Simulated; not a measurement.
# CeNi2Al5Pt6Cd2, PBE: a self-consistent calculation at fixed positions

Program: an electronic-structure code (development build), plane waves with its own PAW datasets. The cell is a stack of two films. It was generated, and needn't be a real material.

## Input

Lengths are in Å, energies in eV and positions fractional. Keys for the starting density, mixing and convergence are left out.

```yaml
crystal:
  lattice:
    - [6.144592, 0.280603, 0.167558]
    - [-2.952142, -5.99621, -0.221079]
    - [0.25993, 0.239633, 9.43301]
  atoms:
    - { symbol: Ce, position: [0.951531, 0.269393, 0.163316] }
    - { symbol: Ni, position: [0.249079, 0.961309, 0.094832] }
    - { symbol: Ni, position: [0.654927, 0.541128, 0.281239] }
    - { symbol: Al, position: [0.418037, 0.165076, 0.31288] }
    - { symbol: Al, position: [0.491945, 0.389736, 0.047618] }
    - { symbol: Al, position: [0.879725, 0.764297, 0.052735] }
    - { symbol: Al, position: [0.063124, 0.794299, 0.308038] }
    - { symbol: Al, position: [0.446307, 0.739911, 0.177765] }
    - { symbol: Pt, position: [0.511444, 0.916094, 0.516094] }
    - { symbol: Pt, position: [0.997391, 0.871199, 0.531466] }
    - { symbol: Pt, position: [0.852008, 0.545171, 0.84048] }
    - { symbol: Pt, position: [0.331682, 0.542466, 0.839254] }
    - { symbol: Cd, position: [0.509899, 0.38764, 0.514804] }
    - { symbol: Pt, position: [0.840568, 0.061883, 0.827745] }
    - { symbol: Pt, position: [0.342905, 0.038017, 0.839144] }
    - { symbol: Cd, position: [0.001186, 0.36634, 0.527996] }
kpoints:
  mp_grid: { grid: [4, 3, 2], shift: [0.0, 0.0, 0.0] }
magnetization:
  spin_polarized: false
scf:
  occupations: { method: fermi_dirac }
  lower_state_search: "off"
hamiltonian:
  pseudopotentials: { kind: paw }
  xc: pbe
basis:
  ecutwfc: 420
```

## Result

- Free energy: -112586.2046 eV per cell, -7036.6378 eV per atom (its zero depends on the PAW datasets)
- Energy extrapolated to zero smearing: -112585.9209 eV per cell
- Valence electrons: 211
- k-points at the start of the run: 14
- Spin: not polarised

Electrons near each atom are the smooth valence density's integral over a sphere (radii in Å: Ce 1.40, Ni 1.38, Al 1.40, Pt 1.40, Cd 1.40). The spheres may overlap, only waves up to 11 Å⁻¹ are summed, and the values aren't ionic charges.

| Atom | Electrons |
|---|---|
| Ce 1 | 9.23 |
| Ni 2 | 18.04 |
| Ni 3 | 17.93 |
| Al 4 | 2.55 |
| Al 5 | 2.25 |
| Al 6 | 2.69 |
| Al 7 | 2.80 |
| Al 8 | 2.05 |
| Pt 9 | 16.58 |
| Pt 10 | 16.81 |
| Pt 11 | 16.73 |
| Pt 12 | 16.56 |
| Cd 13 | 18.82 |
| Pt 14 | 16.53 |
| Pt 15 | 16.61 |
| Cd 16 | 18.55 |

Long-wave Fourier components of the smooth valence density, as its integral over the cell times exp(-iG·r), in electrons:

| h k l | d, Å | Re | Im |
|---|---|---|---|
| 0 0 1 | 9.415 | -15.5 | 23.9 |
| 0 1 0 | 5.850 | -2.32 | -4.36 |
| 1 -1 0 | 5.491 | 2.14 | -23.3 |
| 1 0 0 | 5.387 | -1.55 | 0.01 |
| 0 1 -1 | 5.077 | 11.1 | -2.22 |
| 1 -1 1 | 4.896 | -23.0 | -16.7 |
| 0 1 1 | 4.868 | 16.7 | 11.7 |
| 1 0 1 | 4.730 | 10.0 | -8.85 |
| 0 0 2 | 4.707 | 19.9 | 17.7 |
| 1 0 -1 | 4.624 | 0.56 | -24.5 |
| 1 -1 -1 | 4.603 | 10.3 | 3.94 |
| 0 1 -2 | 3.755 | 17.6 | 14.5 |
| 1 -1 2 | 3.706 | -12.1 | 3.73 |
| 1 0 2 | 3.592 | -11.5 | -26.7 |

This state isn't known to be the ground state.
